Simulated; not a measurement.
# O2Si4N4, a composed functional: a self-consistent calculation at fixed positions

Program: an electronic-structure code (development build), plane waves with its own PAW datasets. The cell matches entry 2000185 of the Crystallography Open Database, at 1.033 times its volume per atom.

## Input

Lengths are in Å, energies in eV and positions fractional. Keys for the starting density, mixing and convergence are left out.

```yaml
crystal:
  lattice:
    - [4.48461604, 2.77605128, 0.0]
    - [4.48461604, -2.77605128, 0.0]
    - [0.0, 0.0, -4.90248199]
  atoms:
    - { symbol: O, position: [0.2127, 0.7873, 0.77] }
    - { symbol: O, position: [0.7873, 0.2127, 0.27] }
    - { symbol: Si, position: [0.3279, 0.0257, 0.7185] }
    - { symbol: Si, position: [0.6721, 0.9743, 0.2185] }
    - { symbol: Si, position: [0.9743, 0.6721, 0.7185] }
    - { symbol: Si, position: [0.0257, 0.3279, 0.2185] }
    - { symbol: "N", position: [0.3419, 0.0961, 0.3733] }
    - { symbol: "N", position: [0.6581, 0.9039, 0.8733] }
    - { symbol: "N", position: [0.9039, 0.6581, 0.3733] }
    - { symbol: "N", position: [0.0961, 0.3419, 0.8733] }
kpoints:
  mp_grid: { grid: [4, 4, 4], shift: [0.0, 0.0, 0.0] }
magnetization:
  spin_polarized: false
scf:
  occupations: { method: fermi_dirac }
  lower_state_search: "off"
hamiltonian:
  pseudopotentials: { kind: paw }
  xc: { exchange: rpw86, correlation: pbe }
basis:
  ecutwfc: 420
```

## Result

- Free energy: -5302.9260 eV per cell, -530.2926 eV per atom (its zero depends on the PAW datasets)
- Energy extrapolated to zero smearing: -5302.9260 eV per cell
- Valence electrons: 48
- k-points at the start of the run: 21
- Spin: not polarised

Electrons near each atom are the smooth valence density's integral over a sphere (radii in Å: O 0.95, Si 1.40, N 1.02). The spheres may overlap, only waves up to 11 Å⁻¹ are summed, and the values aren't ionic charges.

| Atom | Electrons |
|---|---|
| O 1 | 5.95 |
| O 2 | 5.95 |
| Si 3 | 5.90 |
| Si 4 | 5.90 |
| Si 5 | 5.90 |
| Si 6 | 5.90 |
| N 7 | 5.35 |
| N 8 | 5.35 |
| N 9 | 5.35 |
| N 10 | 5.35 |

Long-wave Fourier components of the smooth valence density, as its integral over the cell times exp(-iG·r), in electrons:

| h k l | d, Å | Re | Im |
|---|---|---|---|
| 0 1 0 | 4.721 | 7.11 | 0.00 |
| 1 0 0 | 4.721 | 7.11 | 0.00 |
| 1 1 0 | 4.485 | -10.2 | 0.00 |
| 0 1 1 | 3.401 | -9.57 | -0.67 |
| 0 1 -1 | 3.401 | 9.57 | -0.67 |
| 1 0 1 | 3.401 | 9.57 | 0.67 |
| 1 0 -1 | 3.401 | -9.57 | 0.67 |
| 1 -1 0 | 2.776 | -8.26 | 0.00 |
| 1 2 0 | 2.632 | -4.47 | 0.00 |
| 2 1 0 | 2.632 | -4.47 | 0.00 |
| 0 0 2 | 2.451 | -9.58 | 13.3 |
| 1 -1 1 | 2.416 | -3.23 | 8.22 |
| 1 -1 -1 | 2.416 | 3.23 | 8.22 |
| 0 2 0 | 2.360 | -6.74 | 0.00 |

This state isn't known to be the ground state.
